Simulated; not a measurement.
# Cr2O2Br2, r2SCAN +U: a self-consistent calculation at fixed positions

Program: an electronic-structure code (development build), plane waves with its own PAW datasets. The cell matches entry 1534386 of the Crystallography Open Database, at 0.962 times its volume per atom.

## Input

Lengths are in Å, energies in eV and positions fractional. Keys for the starting density, mixing and convergence are left out.

```yaml
crystal:
  lattice:
    - [3.81288907, 0.0, 0.0]
    - [0.0, 3.19007442, 0.0]
    - [0.0, 0.0, 8.25155389]
  atoms:
    - { symbol: Cr, position: [0.25, 0.25, 0.102] }
    - { symbol: Cr, position: [0.75, 0.75, 0.898] }
    - { symbol: O, position: [0.25, 0.75, 0.965] }
    - { symbol: O, position: [0.75, 0.25, 0.035] }
    - { symbol: Br, position: [0.25, 0.75, 0.32] }
    - { symbol: Br, position: [0.75, 0.25, 0.68] }
kpoints:
  mp_grid: { grid: [5, 6, 2], shift: [0.0, 0.0, 0.5] }
magnetization:
  spin_polarized: true
scf:
  occupations: { method: fermi_dirac, width: 0.0239 }
hamiltonian:
  pseudopotentials: { kind: paw }
  xc: r2scan
  hubbard:
    projectors: all-electron-ortho-atomic
    sites: [{ species: Cr, l: d, u_eff: 1.04 }]
basis:
  ecutwfc: 500
```

## Result

- Free energy: -13492.2511 eV per cell, -2248.7085 eV per atom (its zero depends on the PAW datasets)
- Energy extrapolated to zero smearing: -13492.2511 eV per cell
- Valence electrons: 54
- k-points at the start of the run: 12
- Spin: collinear
- Total spin moment of the cell: about 6.0 μB

Electrons near each atom are the smooth valence density's integral over a sphere (radii in Å: Cr 1.40, O 0.95, Br 1.40). The spheres may overlap, only waves up to 11 Å⁻¹ are summed, and the values aren't ionic charges. The spin moments are the program's own, from other spheres that don't overlap.

| Atom | Electrons | Spin moment, μB |
|---|---|---|
| Cr 1 | 13.98 | 2.43 |
| Cr 2 | 13.98 | 2.43 |
| O 3 | 5.85 | 0.01 |
| O 4 | 5.85 | 0.01 |
| Br 5 | 6.25 | 0.00 |
| Br 6 | 6.25 | 0.00 |

Long-wave Fourier components of the smooth valence density, as its integral over the cell times exp(-iG·r), in electrons:

| h k l | d, Å | Re | Im |
|---|---|---|---|
| 0 0 1 | 8.252 | 26.9 | 0.00 |
| 0 0 2 | 4.126 | 9.88 | 0.00 |
| 1 0 1 | 3.461 | -16.4 | 0.00 |
| 1 0 -1 | 3.461 | 16.4 | 0.00 |
| 0 1 1 | 2.975 | -7.81 | 0.00 |
| 0 1 -1 | 2.975 | 7.81 | 0.00 |
| 1 0 2 | 2.800 | -9.63 | 0.00 |
| 1 0 -2 | 2.800 | 9.63 | 0.00 |
| 0 0 3 | 2.751 | 5.33 | 0.00 |
| 0 1 2 | 2.524 | -22.1 | 0.00 |
| 0 1 -2 | 2.524 | 22.1 | 0.00 |
| 1 1 0 | 2.447 | -4.79 | 0.00 |
| 1 -1 0 | 2.447 | 4.79 | 0.00 |
| 1 1 1 | 2.346 | -6.48 | 0.00 |

This state isn't known to be the ground state.
